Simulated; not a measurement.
# O6V2Co2, LDA: a self-consistent calculation at fixed positions

Program: an electronic-structure code (development build), plane waves with its own PAW datasets. The cell is a known structure type with other elements put in, at an estimated volume. It was generated, and needn't be a real material.

## Input

Lengths are in Å, energies in eV and positions fractional. Keys for the starting density, mixing and convergence are left out.

```yaml
crystal:
  lattice:
    - [2.32542196, -4.4833185, 0.0]
    - [0.0, 2.84473387, -4.17315095]
    - [3.15912033, 4.4833185, 0.0]
  atoms:
    - { symbol: O, position: [0.49, 0.72, 0.64] }
    - { symbol: O, position: [0.28, 0.13, 0.64] }
    - { symbol: O, position: [0.87, 0.51, 0.64] }
    - { symbol: O, position: [0.51, 0.28, 0.36] }
    - { symbol: O, position: [0.72, 0.87, 0.36] }
    - { symbol: O, position: [0.13, 0.49, 0.36] }
    - { symbol: V, position: [0.151, 0.849, 0.453] }
    - { symbol: V, position: [0.849, 0.151, 0.547] }
    - { symbol: Co, position: [0.35, 0.65, 0.05] }
    - { symbol: Co, position: [0.65, 0.35, 0.95] }
kpoints:
  mp_grid: { grid: [4, 4, 4], shift: [0.0, 0.0, 0.5] }
magnetization:
  spin_polarized: false
scf:
  occupations: { method: fermi_dirac, width: 0.1108 }
hamiltonian:
  pseudopotentials: { kind: paw }
  xc: lda
basis:
  ecutwfc: 420
```

## Result

- Free energy: -19169.2147 eV per cell, -1916.9215 eV per atom (its zero depends on the PAW datasets)
- Energy extrapolated to zero smearing: -19168.9070 eV per cell
- Valence electrons: 96
- k-points at the start of the run: 12
- Spin: not polarised

Electrons near each atom are the smooth valence density's integral over a sphere (radii in Å: O 0.95, V 1.40, Co 1.39). The spheres may overlap, only waves up to 11 Å⁻¹ are summed, and the values aren't ionic charges.

| Atom | Electrons |
|---|---|
| O 1 | 5.67 |
| O 2 | 5.67 |
| O 3 | 5.67 |
| O 4 | 5.67 |
| O 5 | 5.67 |
| O 6 | 5.67 |
| V 7 | 13.74 |
| V 8 | 13.74 |
| Co 9 | 16.35 |
| Co 10 | 16.35 |

Long-wave Fourier components of the smooth valence density, as its integral over the cell times exp(-iG·r), in electrons:

| h k l | d, Å | Re | Im |
|---|---|---|---|
| 0 0 1 | 4.645 | -12.2 | 0.00 |
| 1 0 0 | 4.173 | -10.4 | 0.00 |
| 1 -1 -1 | 4.173 | -10.4 | 0.00 |
| 0 1 0 | 4.173 | -10.4 | 0.00 |
| 0 1 1 | 3.704 | -13.9 | 0.00 |
| 1 0 -1 | 3.704 | -13.9 | 0.00 |
| 1 -1 0 | 3.704 | -13.9 | 0.00 |
| 1 0 1 | 2.725 | -26.8 | 0.00 |
| 1 -1 -2 | 2.725 | -26.8 | 0.00 |
| 0 1 -1 | 2.725 | -26.8 | 0.00 |
| 2 -1 -1 | 2.525 | 26.8 | 0.00 |
| 1 1 0 | 2.525 | 26.8 | 0.00 |
| 1 -2 -1 | 2.525 | 26.8 | 0.00 |
| 1 -1 1 | 2.350 | 3.53 | 0.00 |

This state isn't known to be the ground state.
